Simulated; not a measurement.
# HfLi2F6, RPBE: a self-consistent calculation at fixed positions

Program: an electronic-structure code (development build), plane waves with its own PAW datasets. The cell is a known structure type with other elements put in, at an estimated volume, with no exact symmetry. It was generated, and needn't be a real material.

## Input

Lengths are in Å, energies in eV and positions fractional. Keys for the starting density, mixing and convergence are left out.

```yaml
crystal:
  lattice:
    - [2.58212327, 4.34428922, 0.02014518]
    - [-2.53574905, 4.31751454, 0.06141263]
    - [-0.03853016, 0.04396533, 4.53681374]
  atoms:
    - { symbol: Hf, position: [0.986927, 0.01417, 0.014461] }
    - { symbol: Li, position: [0.340252, 0.328028, 0.507376] }
    - { symbol: Li, position: [0.670142, 0.668184, 0.497841] }
    - { symbol: F, position: [0.022471, 0.314344, 0.240384] }
    - { symbol: F, position: [0.667302, 0.001441, 0.238969] }
    - { symbol: F, position: [0.343916, 0.667517, 0.253011] }
    - { symbol: F, position: [0.681192, 0.332868, 0.719002] }
    - { symbol: F, position: [0.304728, 0.99447, 0.734108] }
    - { symbol: F, position: [0.013688, 0.684524, 0.736049] }
kpoints:
  mp_grid: { grid: [4, 4, 4], shift: [0.0, 0.0, 0.0] }
magnetization:
  spin_polarized: false
scf:
  occupations: { method: fermi_dirac, width: 0.039 }
  lower_state_search: "off"
hamiltonian:
  pseudopotentials: { kind: paw }
  xc: rpbe
basis:
  ecutwfc: 420
```

## Result

- Free energy: -21020.9888 eV per cell, -2335.6654 eV per atom (its zero depends on the PAW datasets)
- Energy extrapolated to zero smearing: -21020.9888 eV per cell
- Valence electrons: 74
- k-points at the start of the run: 36
- Spin: not polarised

Electrons near each atom are the smooth valence density's integral over a sphere (radii in Å: Hf 1.40, Li 1.40, F 0.96). The spheres may overlap, only waves up to 11 Å⁻¹ are summed, and the values aren't ionic charges.

| Atom | Electrons |
|---|---|
| Hf 1 | 24.53 |
| Li 2 | 3.34 |
| Li 3 | 3.39 |
| F 4 | 6.80 |
| F 5 | 6.81 |
| F 6 | 6.76 |
| F 7 | 6.77 |
| F 8 | 6.79 |
| F 9 | 6.77 |

Long-wave Fourier components of the smooth valence density, as its integral over the cell times exp(-iG·r), in electrons:

| h k l | d, Å | Re | Im |
|---|---|---|---|
| 0 0 1 | 4.536 | 14.8 | -1.89 |
| 1 0 0 | 4.427 | 19.6 | 0.30 |
| 0 1 0 | 4.385 | 19.9 | -1.67 |
| 1 1 0 | 4.330 | 20.8 | -1.04 |
| 0 1 1 | 3.191 | 19.2 | -3.16 |
| 1 0 -1 | 3.175 | 19.7 | 1.22 |
| 1 1 1 | 3.163 | 18.5 | 0.46 |
| 1 0 1 | 3.161 | 20.3 | 1.48 |
| 0 1 -1 | 3.115 | 20.8 | 0.16 |
| 1 1 -1 | 3.102 | 18.1 | -0.34 |
| 1 -1 0 | 2.559 | 5.53 | 3.01 |
| 2 1 0 | 2.526 | 3.15 | 1.47 |
| 1 2 0 | 2.503 | 3.38 | -0.82 |
| 0 0 2 | 2.268 | -9.74 | -7.07 |

This state isn't known to be the ground state.
